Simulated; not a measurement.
# SnOYb3, PBE +U: a self-consistent calculation at fixed positions

Program: an electronic-structure code (development build), plane waves with its own PAW datasets. The cell is strained, with displaced atoms. It was generated, and needn't be a real material.

## Input

Lengths are in Å, energies in eV and positions fractional. Keys for the starting density, mixing and convergence are left out.

```yaml
crystal:
  lattice:
    - [4.987976, -0.01223, 0.000482]
    - [-0.01223, 4.864202, -0.009986]
    - [0.000482, -0.009986, 5.030097]
  atoms:
    - { symbol: Sn, position: [0.975948, 0.983443, 0.996848] }
    - { symbol: O, position: [0.493749, 0.515387, 0.51161] }
    - { symbol: Yb, position: [0.946478, 0.507585, 0.501281] }
    - { symbol: Yb, position: [0.462432, 0.912888, 0.486179] }
    - { symbol: Yb, position: [0.464108, 0.473176, 0.921549] }
kpoints:
  mp_grid: { grid: [4, 4, 4], shift: [0.5, 0.5, 0.5] }
magnetization:
  spin_polarized: true
scf:
  occupations: { method: gaussian, width: 0.0718 }
hamiltonian:
  pseudopotentials: { kind: paw }
  xc: pbe
  hubbard:
    projectors: all-electron-ortho-atomic
    sites: [{ species: Yb, l: f, u_eff: 4.24 }]
    double_counting: amf
basis:
  ecutwfc: 420
```

## Result

- Free energy: -47980.5955 eV per cell, -9596.1191 eV per atom (its zero depends on the PAW datasets)
- Energy extrapolated to zero smearing: -47980.5955 eV per cell
- Valence electrons: 92
- k-points at the start of the run: 32
- Spin: collinear, with every site's spin moment under 0.01 μB

Electrons near each atom are the smooth valence density's integral over a sphere (radii in Å: Sn 1.40, O 0.95, Yb 1.40). The spheres may overlap, only waves up to 11 Å⁻¹ are summed, and the values aren't ionic charges.

| Atom | Electrons |
|---|---|
| Sn 1 | 12.23 |
| O 2 | 5.79 |
| Yb 3 | 22.13 |
| Yb 4 | 22.40 |
| Yb 5 | 22.23 |

Long-wave Fourier components of the smooth valence density, as its integral over the cell times exp(-iG·r), in electrons:

| h k l | d, Å | Re | Im |
|---|---|---|---|
| 0 0 1 | 5.030 | -16.9 | 8.76 |
| 1 0 0 | 4.988 | -14.7 | -1.09 |
| 0 1 0 | 4.864 | -17.1 | 9.88 |
| 1 0 1 | 3.542 | 0.62 | -10.6 |
| 1 0 -1 | 3.542 | -2.33 | 3.15 |
| 0 1 -1 | 3.504 | -0.99 | -2.30 |
| 1 -1 0 | 3.491 | -1.67 | 0.91 |
| 0 1 1 | 3.490 | 3.30 | -22.3 |
| 1 1 0 | 3.474 | 0.51 | -8.82 |
| 1 -1 1 | 2.872 | 47.6 | 11.0 |
| 1 -1 -1 | 2.864 | 47.6 | -7.57 |
| 1 1 -1 | 2.862 | 46.7 | 15.1 |
| 1 1 1 | 2.855 | 38.9 | 31.8 |
| 0 0 2 | 2.515 | 48.0 | 14.2 |

This state isn't known to be the ground state.
